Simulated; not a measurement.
# N2Bi2Ca6, PBE: a self-consistent calculation at fixed positions

Program: an electronic-structure code (development build), plane waves with its own PAW datasets. The cell is strained, with displaced atoms. It was generated, and needn't be a real material.

## Input

Lengths are in Å, energies in eV and positions fractional. Keys for the starting density, mixing and convergence are left out.

```yaml
crystal:
  lattice:
    - [4.93792, -0.003472, -4.922756]
    - [-0.007607, 4.928213, -0.004136]
    - [4.948743, -0.011743, 4.933579]
  atoms:
    - { symbol: "N", position: [0.997849, 0.490761, 0.501521] }
    - { symbol: "N", position: [0.487865, 0.510355, 0.993203] }
    - { symbol: Bi, position: [0.988278, 0.990527, 0.995134] }
    - { symbol: Bi, position: [0.500216, 0.988675, 0.490643] }
    - { symbol: Ca, position: [0.251306, 0.505242, 0.750406] }
    - { symbol: Ca, position: [0.753113, 0.496013, 0.242577] }
    - { symbol: Ca, position: [0.992608, 0.020408, 0.513541] }
    - { symbol: Ca, position: [0.508379, 0.017226, 0.998997] }
    - { symbol: Ca, position: [0.270651, 0.502044, 0.260979] }
    - { symbol: Ca, position: [0.752915, 0.500426, 0.747535] }
kpoints:
  mp_grid: { grid: [3, 4, 3], shift: [0.0, 0.5, 0.0] }
magnetization:
  spin_polarized: false
scf:
  occupations: { method: fermi_dirac }
  lower_state_search: "off"
hamiltonian:
  pseudopotentials: { kind: paw }
  xc: pbe
basis:
  ecutwfc: 420
```

## Result

- Free energy: -36472.3060 eV per cell, -3647.2306 eV per atom (its zero depends on the PAW datasets)
- Energy extrapolated to zero smearing: -36472.3046 eV per cell
- Valence electrons: 100
- k-points at the start of the run: 18
- Spin: not polarised

Electrons near each atom are the smooth valence density's integral over a sphere (radii in Å: N 1.02, Bi 1.40, Ca 1.40). The spheres may overlap, only waves up to 11 Å⁻¹ are summed, and the values aren't ionic charges.

| Atom | Electrons |
|---|---|
| N 1 | 4.72 |
| N 2 | 4.73 |
| Bi 3 | 12.99 |
| Bi 4 | 13.00 |
| Ca 5 | 8.53 |
| Ca 6 | 8.50 |
| Ca 7 | 8.54 |
| Ca 8 | 8.52 |
| Ca 9 | 8.51 |
| Ca 10 | 8.53 |

Long-wave Fourier components of the smooth valence density, as its integral over the cell times exp(-iG·r), in electrons:

| h k l | d, Å | Re | Im |
|---|---|---|---|
| 0 0 1 | 6.988 | -0.26 | 0.71 |
| 1 0 0 | 6.973 | -0.86 | 1.62 |
| 1 0 1 | 4.943 | -1.18 | 3.66 |
| 0 1 0 | 4.928 | -1.43 | -0.07 |
| 1 0 -1 | 4.928 | -1.24 | -1.20 |
| 0 1 -1 | 4.034 | 0.55 | 0.46 |
| 1 -1 0 | 4.026 | 0.11 | 2.50 |
| 1 1 0 | 4.023 | 1.17 | 0.87 |
| 0 1 1 | 4.021 | 0.07 | 0.61 |
| 1 -1 1 | 3.495 | 13.8 | -1.46 |
| 0 0 2 | 3.494 | 13.9 | 1.05 |
| 1 1 -1 | 3.488 | 14.0 | 2.47 |
| 2 0 0 | 3.486 | 13.9 | 4.18 |
| 1 1 1 | 3.485 | 13.7 | 3.77 |

This state isn't known to be the ground state.
